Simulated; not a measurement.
# Be4Se4, r2SCAN: a self-consistent calculation at fixed positions

Program: an electronic-structure code (development build), plane waves with its own PAW datasets. The cell is a known structure type with other elements put in, then strained and with its atoms displaced. It was generated, and needn't be a real material.

## Input

Lengths are in Å, energies in eV and positions fractional. Keys for the starting density, mixing and convergence are left out.

```yaml
crystal:
  lattice:
    - [9.937371, -0.044689, -0.23337]
    - [-0.015611, 3.633043, 0.051911]
    - [-0.09608, 0.06118, 4.276517]
  atoms:
    - { symbol: Be, position: [0.388185, 0.288565, 0.146156] }
    - { symbol: Be, position: [0.151346, 0.740682, 0.704714] }
    - { symbol: Be, position: [0.883792, 0.247009, 0.372564] }
    - { symbol: Be, position: [0.654433, 0.775353, 0.831071] }
    - { symbol: Se, position: [0.156134, 0.224609, 0.106073] }
    - { symbol: Se, position: [0.385544, 0.704306, 0.620326] }
    - { symbol: Se, position: [0.639392, 0.185599, 0.428689] }
    - { symbol: Se, position: [0.874094, 0.733919, 0.859093] }
kpoints:
  mp_grid: { grid: [2, 5, 4], shift: [0.0, 0.5, 0.0] }
magnetization:
  spin_polarized: false
scf:
  occupations: { method: fermi_dirac }
  lower_state_search: "off"
hamiltonian:
  pseudopotentials: { kind: paw }
  xc: r2scan
basis:
  ecutwfc: 500
```

## Result

- Free energy: -22285.4261 eV per cell, -2785.6783 eV per atom (its zero depends on the PAW datasets)
- Energy extrapolated to zero smearing: -22285.4194 eV per cell
- Valence electrons: 72
- k-points at the start of the run: 22
- Spin: not polarised

Electrons near each atom are the smooth valence density's integral over a sphere (radii in Å: Be 1.31, Se 1.40). The spheres may overlap, only waves up to 11 Å⁻¹ are summed, and the values aren't ionic charges.

| Atom | Electrons |
|---|---|
| Be 1 | 1.32 |
| Be 2 | 1.33 |
| Be 3 | 1.15 |
| Be 4 | 1.56 |
| Se 5 | 15.03 |
| Se 6 | 15.03 |
| Se 7 | 15.06 |
| Se 8 | 15.04 |

Long-wave Fourier components of the smooth valence density, as the integral over the cell of the density times exp(-iG·r), in electrons:

| h k l | d, Å | Re | Im |
|---|---|---|---|
| 1 0 0 | 9.929 | -2.08 | -0.12 |
| 2 0 0 | 4.965 | -6.73 | 1.29 |
| 0 0 1 | 4.272 | -2.60 | 5.73 |
| 1 0 -1 | 3.991 | 28.1 | -5.19 |
| 1 0 1 | 3.861 | 20.8 | -5.86 |
| 0 1 0 | 3.632 | 1.97 | 0.59 |
| 1 -1 0 | 3.420 | 2.06 | 3.40 |
| 1 1 0 | 3.402 | -2.47 | 3.83 |
| 2 0 -1 | 3.314 | 24.0 | -3.41 |
| 3 0 0 | 3.310 | -3.20 | 1.73 |
| 2 0 1 | 3.167 | -28.9 | 4.68 |
| 2 -1 0 | 2.942 | 37.2 | -16.8 |
| 2 1 0 | 2.920 | -40.8 | -3.36 |
| 0 1 1 | 2.806 | -27.3 | -5.52 |

This state isn't known to be the ground state.
